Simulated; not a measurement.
# VRh2Sn, a composed functional: a self-consistent calculation at fixed positions

Program: an electronic-structure code (development build), plane waves with its own PAW datasets. The cell matches entry 1522973 of the Crystallography Open Database, at 0.999 times its volume per atom.

## Input

Lengths are in Å, energies in eV and positions fractional. Keys for the starting density, mixing and convergence are left out.

```yaml
crystal:
  lattice:
    - [0.0, 3.094502, 3.094502]
    - [3.094502, 0.0, 3.094502]
    - [3.094502, 3.094502, 0.0]
  atoms:
    - { symbol: V, position: [0.5, 0.5, 0.5] }
    - { symbol: Rh, position: [0.25, 0.25, 0.25] }
    - { symbol: Rh, position: [0.75, 0.75, 0.75] }
    - { symbol: Sn, position: [0.0, 0.0, 0.0] }
kpoints:
  mp_grid: { grid: [3, 3, 3], shift: [0, 0, 0] }
magnetization:
  spin_polarized: false
scf:
  occupations: { method: fermi_dirac }
hamiltonian:
  pseudopotentials: { kind: paw }
  xc: { exchange: pbesol, correlation: pbesol, exx: { coeff: 0.203 } }
basis:
  ecutwfc: 420
```

## Result

The hybrid ran on the mesh above. Its free energy and density were then corrected to a 5×5×5 mesh, by adding the change that a PBEsol run showed between the two meshes.

- Free energy: -21570.3059 eV per cell, -5392.5765 eV per atom (its zero depends on the PAW datasets)
- Valence electrons: 61
- k-points at the start of the run: 4
- Spin: not polarised

Electrons near each atom are the smooth valence density's integral over a sphere (radii in Å: V 1.40, Rh 1.40, Sn 1.40). The spheres may overlap, only waves up to 11 Å⁻¹ are summed, and the values aren't ionic charges.

| Atom | Electrons |
|---|---|
| V 1 | 12.17 |
| Rh 2 | 16.54 |
| Rh 3 | 16.54 |
| Sn 4 | 12.60 |

Long-wave Fourier components of the smooth valence density, as the integral over the cell of the density times exp(-iG·r), in electrons:

| h k l | d, Å | Re | Im |
|---|---|---|---|
| 0 0 1 | 3.573 | 0.05 | 0.00 |
| 0 1 0 | 3.573 | 0.05 | 0.00 |
| 1 0 0 | 3.573 | 0.05 | 0.00 |
| 1 1 1 | 3.573 | 0.05 | 0.00 |
| 0 1 1 | 3.095 | -5.27 | 0.00 |
| 1 0 1 | 3.095 | -5.27 | 0.00 |
| 1 1 0 | 3.095 | -5.27 | 0.00 |
| 0 1 -1 | 2.188 | 27.2 | 0.00 |
| 1 0 -1 | 2.188 | 27.2 | 0.00 |
| 1 1 2 | 2.188 | 27.2 | 0.00 |
| 1 2 1 | 2.188 | 27.2 | 0.00 |
| 1 -1 0 | 2.188 | 27.2 | 0.00 |
| 2 1 1 | 2.188 | 27.2 | 0.00 |
| 0 1 2 | 1.866 | -0.41 | 0.00 |

This state isn't known to be the ground state.
